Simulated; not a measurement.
# NaS2Cr, a composed functional: a self-consistent calculation at fixed positions

Program: an electronic-structure code (development build), plane waves with its own PAW datasets. The cell is strained, with displaced atoms. It was generated, and needn't be a real material.

## Input

Lengths are in Å, energies in eV and positions fractional. Keys for the starting density, mixing and convergence are left out.

```yaml
crystal:
  lattice:
    - [3.427094, 0.001941, -0.003646]
    - [-1.711866, 2.97896, 0.007974]
    - [-1.719689, 1.005398, 6.316611]
  atoms:
    - { symbol: Na, position: [0.550436, 0.533864, 0.50069] }
    - { symbol: S, position: [0.168143, 0.776649, 0.768177] }
    - { symbol: S, position: [0.766856, 0.358057, 0.187263] }
    - { symbol: Cr, position: [0.01436, 0.007113, 0.017032], spin: 3.0 }
kpoints:
  mp_grid: { grid: [6, 6, 3], shift: [0, 0, 0] }
magnetization:
  spin_polarized: true
scf:
  occupations: { method: fermi_dirac }
hamiltonian:
  pseudopotentials: { kind: paw }
  xc:
    exchange: hjs_pbesol
    correlation: pbesol
    exx: { coeff: 0.241, omega: 0.171 }
basis:
  ecutwfc: 420
```

## Result

- Free energy: -6619.2461 eV per cell, -1654.8115 eV per atom (its zero depends on the PAW datasets)
- Energy extrapolated to zero smearing: -6619.2461 eV per cell
- Valence electrons: 35
- k-points at the start of the run: 56
- Spin: collinear
- Total spin moment of the cell: about 3.0 μB

Electrons near each atom are the smooth valence density's integral over a sphere (radii in Å: Na 1.40, S 1.32, Cr 1.40). The spheres may overlap, only waves up to 11 Å⁻¹ are summed, and the values aren't ionic charges. The spin moments are the program's own, from other spheres that don't overlap.

| Atom | Electrons | Spin moment, μB |
|---|---|---|
| Na 1 | 8.55 | 0.00 |
| S 2 | 5.48 | -0.03 |
| S 3 | 5.72 | -0.04 |
| Cr 4 | 13.71 | 2.51 |

Long-wave Fourier components of the smooth valence density, as the integral over the cell of the density times exp(-iG·r), in electrons:

| h k l | d, Å | Re | Im |
|---|---|---|---|
| 0 0 1 | 6.313 | 6.78 | -0.87 |
| 0 0 2 | 3.156 | 11.3 | -3.53 |
| 0 1 0 | 2.942 | 1.53 | 1.51 |
| 1 0 0 | 2.937 | 4.46 | 1.58 |
| 1 -1 -1 | 2.935 | 1.21 | 0.48 |
| 0 1 1 | 2.846 | 10.6 | -1.37 |
| 1 0 -1 | 2.836 | 11.1 | -2.11 |
| 1 -1 0 | 2.830 | 11.5 | -4.01 |
| 1 -1 -2 | 2.520 | 17.1 | 1.85 |
| 1 0 1 | 2.518 | 17.4 | -2.36 |
| 0 1 -1 | 2.517 | 16.9 | -2.44 |
| 0 1 2 | 2.347 | 1.00 | -0.55 |
| 1 0 -2 | 2.338 | -0.16 | 2.90 |
| 1 -1 1 | 2.333 | 1.32 | -0.99 |

This state isn't known to be the ground state. A hybrid can settle in a wrong state on a partly filled d or f shell, so these values are doubtful.
